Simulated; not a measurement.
# ZnTe, r2SCAN: a self-consistent calculation at fixed positions

Program: an electronic-structure code (development build), plane waves with its own PAW datasets. The cell matches entry 1523214 of the Crystallography Open Database, at 1.015 times its volume per atom.

## Input

Lengths are in Å, energies in eV and positions fractional. Keys for the starting density, mixing and convergence are left out.

```yaml
crystal:
  lattice:
    - [0.0, 3.054256, 3.054256]
    - [3.054256, 0.0, 3.054256]
    - [3.054256, 3.054256, 0.0]
  atoms:
    - { symbol: Zn, position: [0.0, 0.0, 0.0] }
    - { symbol: Te, position: [0.25, 0.25, 0.25] }
kpoints:
  mp_grid: { grid: [5, 5, 5], shift: [0.0, 0.0, 0.0] }
magnetization:
  spin_polarized: false
scf:
  occupations: { method: fermi_dirac }
  lower_state_search: "off"
hamiltonian:
  pseudopotentials: { kind: paw }
  xc: r2scan
basis:
  ecutwfc: 500
```

## Result

- Free energy: -10321.6079 eV per cell, -5160.8040 eV per atom (its zero depends on the PAW datasets)
- Energy extrapolated to zero smearing: -10321.6079 eV per cell
- Valence electrons: 28
- k-points at the start of the run: 10
- Spin: not polarised

Electrons near each atom are the smooth valence density's integral over a sphere (radii in Å: Zn 1.40, Te 1.40). The spheres may overlap, only waves up to 11 Å⁻¹ are summed, and the values aren't ionic charges.

| Atom | Electrons |
|---|---|
| Zn 1 | 11.19 |
| Te 2 | 14.27 |

Long-wave Fourier components of the smooth valence density, as its integral over the cell times exp(-iG·r), in electrons:

| h k l | d, Å | Re | Im |
|---|---|---|---|
| 0 0 1 | 3.527 | 9.12 | -10.7 |
| 0 1 0 | 3.527 | 9.12 | -10.7 |
| 1 0 0 | 3.527 | 9.12 | -10.7 |
| 1 1 1 | 3.527 | 9.12 | 10.7 |
| 0 1 1 | 3.054 | -1.05 | 0.00 |
| 1 0 1 | 3.054 | -1.05 | 0.00 |
| 1 1 0 | 3.054 | -1.05 | 0.00 |
| 0 1 -1 | 2.160 | 13.4 | 0.00 |
| 1 0 -1 | 2.160 | 13.4 | 0.00 |
| 1 1 2 | 2.160 | 13.4 | 0.00 |
| 1 2 1 | 2.160 | 13.4 | 0.00 |
| 1 -1 0 | 2.160 | 13.4 | 0.00 |
| 2 1 1 | 2.160 | 13.4 | 0.00 |
| 0 1 2 | 1.842 | 5.94 | 5.27 |

This state isn't known to be the ground state.
